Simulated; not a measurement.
# Nb4Cr4N4, a composed functional: a self-consistent calculation at fixed positions

Program: an electronic-structure code (development build), plane waves with its own PAW datasets. The cell matches entry 2101587 of the Crystallography Open Database, at 1.028 times its volume per atom.

## Input

Lengths are in Å, energies in eV and positions fractional. Keys for the starting density, mixing and convergence are left out.

```yaml
crystal:
  lattice:
    - [4.322713, 0.0, 0.0]
    - [0.0, 4.322713, 0.0]
    - [0.0, 0.0, 7.428244]
  atoms:
    - { symbol: Nb, position: [0.0, 0.5, 0.675] }
    - { symbol: Nb, position: [0.5, 0.0, 0.675] }
    - { symbol: Nb, position: [0.0, 0.0, 0.325] }
    - { symbol: Nb, position: [0.5, 0.5, 0.325] }
    - { symbol: Cr, position: [0.0, 0.0, 0.915] }
    - { symbol: Cr, position: [0.5, 0.5, 0.915] }
    - { symbol: Cr, position: [0.0, 0.5, 0.095] }
    - { symbol: Cr, position: [0.5, 0.0, 0.095] }
    - { symbol: "N", position: [0.0, 0.0, 0.625] }
    - { symbol: "N", position: [0.5, 0.5, 0.625] }
    - { symbol: "N", position: [0.0, 0.5, 0.375] }
    - { symbol: "N", position: [0.5, 0.0, 0.375] }
kpoints:
  mp_grid: { grid: [4, 4, 3], shift: [0.0, 0.0, 0.0] }
magnetization:
  spin_polarized: false
scf:
  occupations: { method: fermi_dirac }
  lower_state_search: "off"
hamiltonian:
  pseudopotentials: { kind: paw }
  xc:
    exchange: { pbe: { weight: 1.0, kappa: 0.669, mu: 0.1483 } }
    correlation: lda
basis:
  ecutwfc: 420
```

## Result

- Free energy: -33259.2252 eV per cell, -2771.6021 eV per atom (its zero depends on the PAW datasets)
- Energy extrapolated to zero smearing: -33259.1297 eV per cell
- Valence electrons: 128
- k-points at the start of the run: 12
- Spin: not polarised

Electrons near each atom are the smooth valence density's integral over a sphere (radii in Å: Nb 1.40, Cr 1.40, N 1.02). The spheres may overlap, only waves up to 11 Å⁻¹ are summed, and the values aren't ionic charges.

| Atom | Electrons |
|---|---|
| Nb 1 | 11.64 |
| Nb 2 | 11.64 |
| Nb 3 | 11.68 |
| Nb 4 | 11.68 |
| Cr 5 | 13.69 |
| Cr 6 | 13.69 |
| Cr 7 | 13.79 |
| Cr 8 | 13.79 |
| N 9 | 5.07 |
| N 10 | 5.07 |
| N 11 | 5.09 |
| N 12 | 5.09 |

Long-wave Fourier components of the smooth valence density, as the integral over the cell of the density times exp(-iG·r), in electrons:

| h k l | d, Å | Re | Im |
|---|---|---|---|
| 0 0 1 | 7.428 | 9.88 | -1.39 |
| 0 0 2 | 3.714 | -1.33 | -1.16 |
| 1 1 1 | 2.827 | 0.60 | 5.85 |
| 1 1 -1 | 2.827 | 0.60 | -5.85 |
| 1 -1 1 | 2.827 | 0.60 | 5.85 |
| 1 -1 -1 | 2.827 | 0.60 | -5.85 |
| 0 0 3 | 2.476 | 24.9 | 0.39 |
| 1 1 2 | 2.360 | 1.77 | 33.2 |
| 1 1 -2 | 2.360 | 1.77 | -33.2 |
| 1 -1 2 | 2.360 | 1.77 | 33.2 |
| 1 -1 -2 | 2.360 | 1.77 | -33.2 |
| 0 2 0 | 2.161 | 55.1 | 0.00 |
| 2 0 0 | 2.161 | 55.1 | 0.00 |
| 0 2 1 | 2.075 | 9.39 | -0.75 |

This state isn't known to be the ground state. Spin polarisation was switched off, and a magnetic state may lie much lower.
